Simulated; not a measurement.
# Cu2Yb2Ge2, PBE: a self-consistent calculation at fixed positions

Program: an electronic-structure code (development build), plane waves with its own PAW datasets. The cell is strained, with displaced atoms. It was generated, and needn't be a real material.

## Input

Lengths are in Å, energies in eV and positions fractional. Keys for the starting density, mixing and convergence are left out.

```yaml
crystal:
  lattice:
    - [2.152998, 3.686985, 0.032474]
    - [-2.069102, 3.638548, -0.019262]
    - [0.086427, 0.012744, 7.110854]
  atoms:
    - { symbol: Cu, position: [0.327739, 0.338619, 0.720248] }
    - { symbol: Cu, position: [0.647467, 0.669714, 0.200849] }
    - { symbol: Yb, position: [0.020323, 0.008672, 0.004393] }
    - { symbol: Yb, position: [0.002201, 0.997875, 0.503752] }
    - { symbol: Ge, position: [0.370392, 0.307639, 0.276314] }
    - { symbol: Ge, position: [0.682759, 0.668056, 0.770218] }
kpoints:
  mp_grid: { grid: [5, 5, 3], shift: [0.5, 0.0, 0.5] }
magnetization:
  spin_polarized: false
scf:
  occupations: { method: fermi_dirac }
  lower_state_search: "off"
hamiltonian:
  pseudopotentials: { kind: paw }
  xc: pbe
basis:
  ecutwfc: 420
```

## Result

- Free energy: -49433.3200 eV per cell, -8238.8867 eV per atom (its zero depends on the PAW datasets)
- Energy extrapolated to zero smearing: -49433.1636 eV per cell
- Valence electrons: 114
- k-points at the start of the run: 38
- Spin: not polarised

Electrons near each atom are the smooth valence density's integral over a sphere (radii in Å: Cu 1.40, Yb 1.40, Ge 1.40). The spheres may overlap, only waves up to 11 Å⁻¹ are summed, and the values aren't ionic charges.

| Atom | Electrons |
|---|---|
| Cu 1 | 18.76 |
| Cu 2 | 18.74 |
| Yb 3 | 22.13 |
| Yb 4 | 22.07 |
| Ge 5 | 13.16 |
| Ge 6 | 13.20 |

Long-wave Fourier components of the smooth valence density, as the integral over the cell of the density times exp(-iG·r), in electrons:

| h k l | d, Å | Re | Im |
|---|---|---|---|
| 0 0 1 | 7.109 | 1.64 | 0.52 |
| 1 0 0 | 3.693 | 7.64 | -1.91 |
| 1 1 0 | 3.662 | 10.7 | -3.06 |
| 0 1 0 | 3.621 | 11.3 | -1.03 |
| 0 0 2 | 3.555 | -11.6 | -10.5 |
| 1 0 1 | 3.309 | 7.11 | 11.1 |
| 1 1 1 | 3.260 | -9.69 | -15.5 |
| 0 1 -1 | 3.252 | -7.80 | 10.3 |
| 1 1 -1 | 3.251 | 8.12 | -9.08 |
| 1 0 -1 | 3.247 | -9.02 | 2.24 |
| 0 1 1 | 3.202 | 6.21 | 5.53 |
| 1 0 2 | 2.591 | 53.2 | 1.08 |
| 0 1 -2 | 2.562 | 45.1 | -1.93 |
| 1 1 2 | 2.555 | 44.8 | -2.53 |

This state isn't known to be the ground state.
